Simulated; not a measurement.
# YbAu2Si2, PBE +U: a self-consistent calculation at fixed positions

Program: an electronic-structure code (development build), plane waves with its own PAW datasets. The cell is a known structure type with other elements put in, then strained and with its atoms displaced. It was generated, and needn't be a real material.

## Input

Lengths are in Å, energies in eV and positions fractional. Keys for the starting density, mixing and convergence are left out.

```yaml
crystal:
  lattice:
    - [-0.1343, 4.424204, -0.003214]
    - [4.264805, -0.1343, 0.00542]
    - [2.058753, 2.148806, -5.150278]
  atoms:
    - { symbol: Yb, position: [0.027954, 0.986212, 0.967573] }
    - { symbol: Au, position: [0.675174, 0.180888, 0.534156] }
    - { symbol: Au, position: [0.166898, 0.699932, 0.537308] }
    - { symbol: Si, position: [0.380279, 0.368367, 0.326278] }
    - { symbol: Si, position: [0.581074, 0.680747, 0.694947] }
kpoints:
  mp_grid: { grid: [5, 5, 4], shift: [0.5, 0.0, 0.0] }
magnetization:
  spin_polarized: true
scf:
  occupations: { method: fermi_dirac }
hamiltonian:
  pseudopotentials: { kind: paw }
  xc: pbe
  hubbard:
    projectors: all-electron-ortho-atomic
    sites: [{ species: Yb, l: f, u_eff: 7.31 }]
basis:
  ecutwfc: 420
```

## Result

- Free energy: -41362.7866 eV per cell, -8272.5573 eV per atom (its zero depends on the PAW datasets)
- Energy extrapolated to zero smearing: -41362.7504 eV per cell
- Valence electrons: 70
- k-points at the start of the run: 51
- Spin: collinear, with every site's spin moment under 0.01 μB

Electrons near each atom are the smooth valence density's integral over a sphere (radii in Å: Yb 1.40, Au 1.40, Si 1.40). The spheres may overlap, only waves up to 11 Å⁻¹ are summed, and the values aren't ionic charges.

| Atom | Electrons |
|---|---|
| Yb 1 | 22.11 |
| Au 2 | 18.57 |
| Au 3 | 18.32 |
| Si 4 | 4.02 |
| Si 5 | 4.62 |

Eigenvalues of the Hubbard occupation matrices (spin up; spin down):

- Yb 1 4f: 0.99 0.99 0.99 1.00 1.00 1.00 1.00; 0.99 0.99 0.99 1.00 1.00 1.00 1.00

Long-wave Fourier components of the smooth valence density, as its integral over the cell times exp(-iG·r), in electrons:

| h k l | d, Å | Re | Im |
|---|---|---|---|
| 0 0 1 | 5.151 | -12.8 | 11.4 |
| 1 0 1 | 4.062 | 17.8 | 0.37 |
| 1 0 0 | 4.058 | 16.2 | -3.45 |
| 0 1 0 | 3.939 | 18.2 | 2.59 |
| 0 1 1 | 3.932 | 14.1 | 5.56 |
| 1 -1 0 | 3.165 | -5.52 | -6.71 |
| 1 1 1 | 2.976 | -0.21 | -12.4 |
| 1 0 2 | 2.713 | 16.7 | 3.59 |
| 1 0 -1 | 2.710 | 15.1 | -6.00 |
| 1 -1 1 | 2.700 | 35.4 | -3.34 |
| 1 -1 -1 | 2.693 | 33.5 | 0.08 |
| 0 1 -1 | 2.677 | 15.8 | -2.58 |
| 0 1 2 | 2.670 | 16.5 | 6.76 |
| 1 1 0 | 2.578 | 27.7 | 14.1 |

This state isn't known to be the ground state.
